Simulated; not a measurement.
# Sr2Ti2O6, r2SCAN +U: a self-consistent calculation at fixed positions

Program: an electronic-structure code (development build), plane waves with its own PAW datasets. The cell matches entry 1512124 of the Crystallography Open Database, at 0.993 times its volume per atom.

## Input

Lengths are in Å, energies in eV and positions fractional. Keys for the starting density, mixing and convergence are left out.

```yaml
crystal:
  lattice:
    - [3.88982848, 3.88982848, 0.0]
    - [0.0, 3.88982848, 3.88982848]
    - [3.88982848, 0.0, 3.88982848]
  atoms:
    - { symbol: Sr, position: [0.25, 0.25, 0.25] }
    - { symbol: Sr, position: [0.75, 0.75, 0.75] }
    - { symbol: Ti, position: [0.0, 0.0, 0.0] }
    - { symbol: Ti, position: [0.5, 0.5, 0.5] }
    - { symbol: O, position: [0.25, 0.75, 0.25] }
    - { symbol: O, position: [0.75, 0.25, 0.75] }
    - { symbol: O, position: [0.25, 0.25, 0.75] }
    - { symbol: O, position: [0.75, 0.75, 0.25] }
    - { symbol: O, position: [0.25, 0.75, 0.75] }
    - { symbol: O, position: [0.75, 0.25, 0.25] }
kpoints:
  mp_grid: { grid: [4, 4, 4], shift: [0.0, 0.0, 0.0] }
magnetization:
  spin_polarized: true
scf:
  occupations: { method: fermi_dirac, width: 0.0206 }
hamiltonian:
  pseudopotentials: { kind: paw }
  xc: r2scan
  hubbard:
    projectors: all-electron-ortho-atomic
    sites: [{ species: Ti, l: d, u_eff: 4.7 }]
total_charge: 2
basis:
  ecutwfc: 500
```

## Result

- Free energy: -15560.5369 eV per cell, -1556.0537 eV per atom (its zero depends on the PAW datasets)
- Energy extrapolated to zero smearing: -15560.5339 eV per cell
- Valence electrons: 78
- k-points at the start of the run: 8
- Spin: collinear
- Total spin moment of the cell: about -2.0 μB

Electrons near each atom are the smooth valence density's integral over a sphere (radii in Å: Sr 1.40, Ti 1.40, O 0.95). The spheres may overlap, only waves up to 11 Å⁻¹ are summed, and the values aren't ionic charges. The spin moments are the program's own, from other spheres that don't overlap.

| Atom | Electrons | Spin moment, μB |
|---|---|---|
| Sr 1 | 7.97 | 0.01 |
| Sr 2 | 7.97 | 0.01 |
| Ti 3 | 11.81 | 0.08 |
| Ti 4 | 11.81 | 0.08 |
| O 5 | 5.68 | -0.34 |
| O 6 | 5.68 | -0.34 |
| O 7 | 5.68 | -0.34 |
| O 8 | 5.68 | -0.34 |
| O 9 | 5.68 | -0.34 |
| O 10 | 5.68 | -0.34 |

Long-wave Fourier components of the smooth valence density, as its integral over the cell times exp(-iG·r), in electrons:

| h k l | d, Å | Re | Im |
|---|---|---|---|
| 1 1 0 | 3.890 | 14.8 | 0.00 |
| 0 1 1 | 3.890 | 14.8 | 0.00 |
| 1 0 1 | 3.890 | 14.8 | 0.00 |
| 1 2 1 | 2.751 | 13.0 | 0.00 |
| 0 1 -1 | 2.751 | 13.0 | 0.00 |
| 1 0 -1 | 2.751 | 13.0 | 0.00 |
| 1 -1 0 | 2.751 | 13.0 | 0.00 |
| 2 1 1 | 2.751 | 13.0 | 0.00 |
| 1 1 2 | 2.751 | 13.0 | 0.00 |
| 0 2 0 | 2.246 | -16.2 | 0.00 |
| 2 0 0 | 2.246 | -16.2 | 0.00 |
| 2 2 2 | 2.246 | -16.2 | 0.00 |
| 0 0 2 | 2.246 | -16.2 | 0.00 |
| 2 2 0 | 1.945 | 30.8 | 0.00 |

This state isn't known to be the ground state.
